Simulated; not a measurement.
# V2O6Pb2, LDA +U: a self-consistent calculation at fixed positions

Program: an electronic-structure code (development build), plane waves with its own PAW datasets. The cell is a known structure type with other elements put in, at an estimated volume. It was generated, and needn't be a real material.

## Input

Lengths are in Å, energies in eV and positions fractional. Keys for the starting density, mixing and convergence are left out.

```yaml
crystal:
  lattice:
    - [3.82282196, 0.0, 0.0]
    - [0.0, 3.82282196, 0.0]
    - [0.0, 0.0, 7.64564392]
  atoms:
    - { symbol: V, position: [0.0, 0.0, 0.0], spin: 1.0 }
    - { symbol: V, position: [0.0, 0.0, 0.5], spin: 1.0 }
    - { symbol: O, position: [0.5, 0.0, 0.0] }
    - { symbol: O, position: [0.5, 0.0, 0.5] }
    - { symbol: O, position: [0.0, 0.5, 0.0] }
    - { symbol: O, position: [0.0, 0.5, 0.5] }
    - { symbol: O, position: [0.0, 0.0, 0.25] }
    - { symbol: O, position: [0.0, 0.0, 0.75] }
    - { symbol: Pb, position: [0.5, 0.5, 0.25] }
    - { symbol: Pb, position: [0.5, 0.5, 0.75] }
kpoints:
  mp_grid: { grid: [5, 5, 3], shift: [0.5, 0.5, 0.0] }
magnetization:
  spin_polarized: true
scf:
  occupations: { method: fermi_dirac, width: 0.0121 }
hamiltonian:
  pseudopotentials: { kind: paw }
  xc: lda
  hubbard:
    projectors: all-electron-ortho-atomic
    sites: [{ species: V, l: d, u_eff: 6.71 }]
basis:
  ecutwfc: 420
```

## Result

- Free energy: -32249.3492 eV per cell, -3224.9349 eV per atom (its zero depends on the PAW datasets)
- Energy extrapolated to zero smearing: -32249.3492 eV per cell
- Valence electrons: 90
- k-points at the start of the run: 38 (the crystal's symmetry wasn't imposed)
- Spin: collinear
- Total spin moment of the cell: about 2.0 μB

Electrons near each atom are the smooth valence density's integral over a sphere (radii in Å: V 1.40, O 0.95, Pb 1.40). The spheres may overlap, only waves up to 11 Å⁻¹ are summed, and the values aren't ionic charges. The spin moments are the program's own, from other spheres that don't overlap.

| Atom | Electrons | Spin moment, μB |
|---|---|---|
| V 1 | 13.48 | 0.86 |
| V 2 | 13.48 | 0.86 |
| O 3 | 5.73 | -0.04 |
| O 4 | 5.73 | -0.04 |
| O 5 | 5.73 | -0.04 |
| O 6 | 5.73 | -0.04 |
| O 7 | 5.73 | -0.03 |
| O 8 | 5.73 | -0.03 |
| Pb 9 | 11.86 | 0.00 |
| Pb 10 | 11.86 | 0.00 |

Long-wave Fourier components of the smooth valence density, as its integral over the cell times exp(-iG·r), in electrons:

| h k l | d, Å | Re | Im |
|---|---|---|---|
| 0 0 2 | 3.823 | 10.5 | 0.00 |
| 0 1 0 | 3.823 | 10.6 | 0.00 |
| 1 0 0 | 3.823 | 10.6 | 0.00 |
| 0 1 2 | 2.703 | 19.9 | 0.00 |
| 0 1 -2 | 2.703 | 19.9 | 0.00 |
| 1 0 2 | 2.703 | 19.9 | 0.00 |
| 1 0 -2 | 2.703 | 19.9 | 0.00 |
| 1 1 0 | 2.703 | 20.0 | 0.00 |
| 1 -1 0 | 2.703 | 20.0 | 0.00 |
| 1 1 1 | 2.549 | 0.12 | 0.00 |
| 1 1 -1 | 2.549 | 0.12 | 0.00 |
| 1 -1 1 | 2.549 | -0.12 | 0.00 |
| 1 -1 -1 | 2.549 | -0.12 | 0.00 |
| 1 1 2 | 2.207 | -18.2 | 0.00 |

This state isn't known to be the ground state.
